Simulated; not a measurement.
# Ca4Cu2O6, r2SCAN: a self-consistent calculation at fixed positions

Program: an electronic-structure code (development build), plane waves with its own PAW datasets. The cell matches entry 2002257 of the Crystallography Open Database, at 1.043 times its volume per atom.

## Input

Lengths are in Å, energies in eV and positions fractional. Keys for the starting density, mixing and convergence are left out.

```yaml
crystal:
  lattice:
    - [-6.20558452, 1.91608006, 1.65242258]
    - [12.41116904, -3.83216013, 3.30484516]
    - [6.20558452, 1.91608006, -1.65242258]
  atoms:
    - { symbol: Ca, position: [0.5, 0.325, 0.15] }
    - { symbol: Ca, position: [0.5, 0.825, 0.15] }
    - { symbol: Ca, position: [0.5, 0.175, 0.85] }
    - { symbol: Ca, position: [0.5, 0.675, 0.85] }
    - { symbol: Cu, position: [0.5, 0.0, 0.5], spin: 1.0 }
    - { symbol: Cu, position: [0.5, 0.5, 0.5], spin: 1.0 }
    - { symbol: O, position: [0.5, 0.42, 0.34] }
    - { symbol: O, position: [0.5, 0.92, 0.34] }
    - { symbol: O, position: [0.5, 0.08, 0.66] }
    - { symbol: O, position: [0.5, 0.58, 0.66] }
    - { symbol: O, position: [0.0, 0.0, 0.0] }
    - { symbol: O, position: [0.0, 0.5, 0.0] }
kpoints:
  mp_grid: { grid: [7, 3, 5], shift: [0.0, 0.5, 0.5] }
magnetization:
  spin_polarized: true
scf:
  occupations: { method: fermi_dirac }
hamiltonian:
  pseudopotentials: { kind: paw }
  xc: r2scan
basis:
  ecutwfc: 500
```

## Result

- Free energy: -23973.7546 eV per cell, -1997.8129 eV per atom (its zero depends on the PAW datasets)
- Energy extrapolated to zero smearing: -23973.7300 eV per cell
- Valence electrons: 114
- k-points at the start of the run: 53
- Spin: collinear, with every site's spin moment under 0.01 μB

Electrons near each atom are the smooth valence density's integral over a sphere (radii in Å: Ca 1.40, Cu 1.40, O 0.95). The spheres may overlap, only waves up to 11 Å⁻¹ are summed, and the values aren't ionic charges.

| Atom | Electrons |
|---|---|
| Ca 1 | 8.53 |
| Ca 2 | 8.53 |
| Ca 3 | 8.53 |
| Ca 4 | 8.53 |
| Cu 5 | 19.14 |
| Cu 6 | 19.14 |
| O 7 | 5.67 |
| O 8 | 5.67 |
| O 9 | 5.67 |
| O 10 | 5.67 |
| O 11 | 5.72 |
| O 12 | 5.72 |

Long-wave Fourier components of the smooth valence density, as its integral over the cell times exp(-iG·r), in electrons:

| h k l | d, Å | Re | Im |
|---|---|---|---|
| 1 -2 -1 | 6.206 | 26.5 | 0.00 |
| 0 0 1 | 3.662 | -16.6 | 0.00 |
| 1 -2 0 | 3.662 | -16.6 | 0.00 |
| 0 2 0 | 3.194 | 35.4 | 0.00 |
| 1 0 -1 | 3.194 | 35.4 | 0.00 |
| 2 -4 -2 | 3.103 | 7.90 | 0.00 |
| 1 -2 -2 | 2.811 | -22.3 | 0.00 |
| 2 -4 -1 | 2.811 | -22.3 | 0.00 |
| 1 -4 -1 | 2.582 | 37.6 | 0.00 |
| 2 -2 -2 | 2.582 | 37.6 | 0.00 |
| 1 0 0 | 2.503 | -53.3 | 0.00 |
| 0 2 -1 | 2.503 | -53.3 | 0.00 |
| 0 2 1 | 2.321 | -6.30 | 0.00 |
| 2 -2 -1 | 2.321 | -6.30 | 0.00 |

This state isn't known to be the ground state.
